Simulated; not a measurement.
# Br4Be2, BLYP: a self-consistent calculation at fixed positions

Program: an electronic-structure code (development build), plane waves with its own PAW datasets. The cell is a known structure type with other elements put in, at an estimated volume. It was generated, and needn't be a real material.

## Input

Lengths are in Å, energies in eV and positions fractional. Keys for the starting density, mixing and convergence are left out.

```yaml
crystal:
  lattice:
    - [0.0, 0.0, 5.491526]
    - [5.552461, 0.0, 0.0]
    - [2.77623, 5.151654, -2.745763]
  atoms:
    - { symbol: Br, position: [0.11171, 0.09529, 0.22342] }
    - { symbol: Br, position: [0.88829, 0.90471, 0.77658] }
    - { symbol: Br, position: [0.38829, 0.31871, 0.77658] }
    - { symbol: Br, position: [0.61171, 0.68129, 0.22342] }
    - { symbol: Be, position: [0.25, 0.0, 0.0] }
    - { symbol: Be, position: [0.75, 0.0, 0.0] }
kpoints:
  mp_grid: { grid: [4, 4, 4], shift: [0.0, 0.0, 0.0] }
magnetization:
  spin_polarized: false
scf:
  occupations: { method: cold, width: 0.0177 }
  lower_state_search: "off"
hamiltonian:
  pseudopotentials: { kind: paw }
  xc: blyp
basis:
  ecutwfc: 420
```

## Result

- Free energy: -11371.2734 eV per cell, -1895.2122 eV per atom (its zero depends on the PAW datasets)
- Energy extrapolated to zero smearing: -11371.2734 eV per cell
- Valence electrons: 32
- k-points at the start of the run: 18
- Spin: not polarised

Electrons near each atom are the smooth valence density's integral over a sphere (radii in Å: Br 1.40, Be 1.31). The spheres may overlap, only waves up to 11 Å⁻¹ are summed, and the values aren't ionic charges.

| Atom | Electrons |
|---|---|
| Br 1 | 6.23 |
| Br 2 | 6.23 |
| Br 3 | 6.23 |
| Br 4 | 6.23 |
| Be 5 | 2.49 |
| Be 6 | 2.49 |

Long-wave Fourier components of the smooth valence density, as its integral over the cell times exp(-iG·r), in electrons:

| h k l | d, Å | Re | Im |
|---|---|---|---|
| 0 0 1 | 5.152 | 5.93 | 0.00 |
| 0 1 0 | 4.888 | 6.39 | 0.00 |
| 0 1 1 | 4.888 | 6.39 | 0.00 |
| 1 1 1 | 3.112 | -11.7 | 0.00 |
| 1 1 -1 | 3.112 | 11.7 | 0.00 |
| 1 -1 0 | 3.112 | 11.7 | 0.00 |
| 1 -1 -2 | 3.112 | -11.7 | 0.00 |
| 0 1 -1 | 2.921 | -0.64 | 0.00 |
| 0 1 2 | 2.921 | -0.64 | 0.00 |
| 0 2 1 | 2.776 | -7.34 | 0.00 |
| 2 0 -1 | 2.746 | 8.97 | 0.00 |
| 0 0 2 | 2.576 | -6.91 | 0.00 |
| 0 2 0 | 2.444 | -0.58 | 0.00 |
| 0 2 2 | 2.444 | -0.58 | 0.00 |

This state isn't known to be the ground state.
